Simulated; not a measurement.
# F6FeSn, ωPBEh: a self-consistent calculation at fixed positions

Program: an electronic-structure code (development build), plane waves with its own PAW datasets. The cell matches entry 1537432 of the Crystallography Open Database, at 1.005 times its volume per atom.

## Input

Lengths are in Å, energies in eV and positions fractional. Keys for the starting density, mixing and convergence are left out.

```yaml
crystal:
  lattice:
    - [5.279072, 0.0, 0.0]
    - [-2.639536, 4.571817, 0.0]
    - [-2.639536, 1.523939, 4.69574]
  atoms:
    - { symbol: F, position: [0.421, 0.981, 0.249] }
    - { symbol: F, position: [0.019, 0.191, 0.249] }
    - { symbol: F, position: [0.809, 0.579, 0.249] }
    - { symbol: F, position: [0.579, 0.019, 0.751] }
    - { symbol: F, position: [0.981, 0.809, 0.751] }
    - { symbol: F, position: [0.191, 0.421, 0.751] }
    - { symbol: Fe, position: [0.5, 0.5, 0.5] }
    - { symbol: Sn, position: [0.0, 0.0, 0.0] }
kpoints:
  mp_grid: { grid: [3, 3, 2], shift: [0, 0, 0] }
magnetization:
  spin_polarized: false
scf:
  occupations: { method: fermi_dirac, width: 0.0109 }
hamiltonian:
  pseudopotentials: { kind: paw }
  xc: wpbeh
basis:
  ecutwfc: 420
```

## Result

The hybrid ran on the mesh above. Its free energy and density were then corrected to a 4×4×4 mesh, by adding the change that a PBE run showed between the two meshes.

- Free energy: -15354.0715 eV per cell, -1919.2589 eV per atom (its zero depends on the PAW datasets)
- Valence electrons: 72
- k-points at the start of the run: 10
- Spin: not polarised

Electrons near each atom are the smooth valence density's integral over a sphere (radii in Å: F 0.96, Fe 1.40, Sn 1.40). The spheres may overlap, only waves up to 11 Å⁻¹ are summed, and the values aren't ionic charges.

| Atom | Electrons |
|---|---|
| F 1 | 6.71 |
| F 2 | 6.71 |
| F 3 | 6.71 |
| F 4 | 6.71 |
| F 5 | 6.71 |
| F 6 | 6.71 |
| Fe 7 | 14.44 |
| Sn 8 | 12.59 |

Long-wave Fourier components of the smooth valence density, as its integral over the cell times exp(-iG·r), in electrons:

| h k l | d, Å | Re | Im |
|---|---|---|---|
| 0 0 1 | 4.696 | -2.62 | 0.00 |
| 1 0 0 | 4.348 | 3.09 | 0.00 |
| 1 -1 -1 | 4.348 | 3.09 | 0.00 |
| 0 1 0 | 4.348 | 3.09 | 0.00 |
| 0 1 1 | 3.835 | 17.7 | 0.00 |
| 1 0 -1 | 3.835 | 17.7 | 0.00 |
| 1 -1 0 | 3.835 | 17.7 | 0.00 |
| 0 1 -1 | 2.790 | 21.9 | 0.00 |
| 1 0 1 | 2.790 | 21.9 | 0.00 |
| 1 -1 -2 | 2.790 | 21.9 | 0.00 |
| 1 1 0 | 2.639 | 4.14 | 0.00 |
| 1 -2 -1 | 2.639 | 4.13 | 0.00 |
| 2 -1 -1 | 2.639 | 4.13 | 0.00 |
| 0 1 2 | 2.399 | -7.86 | 0.00 |

This state isn't known to be the ground state.
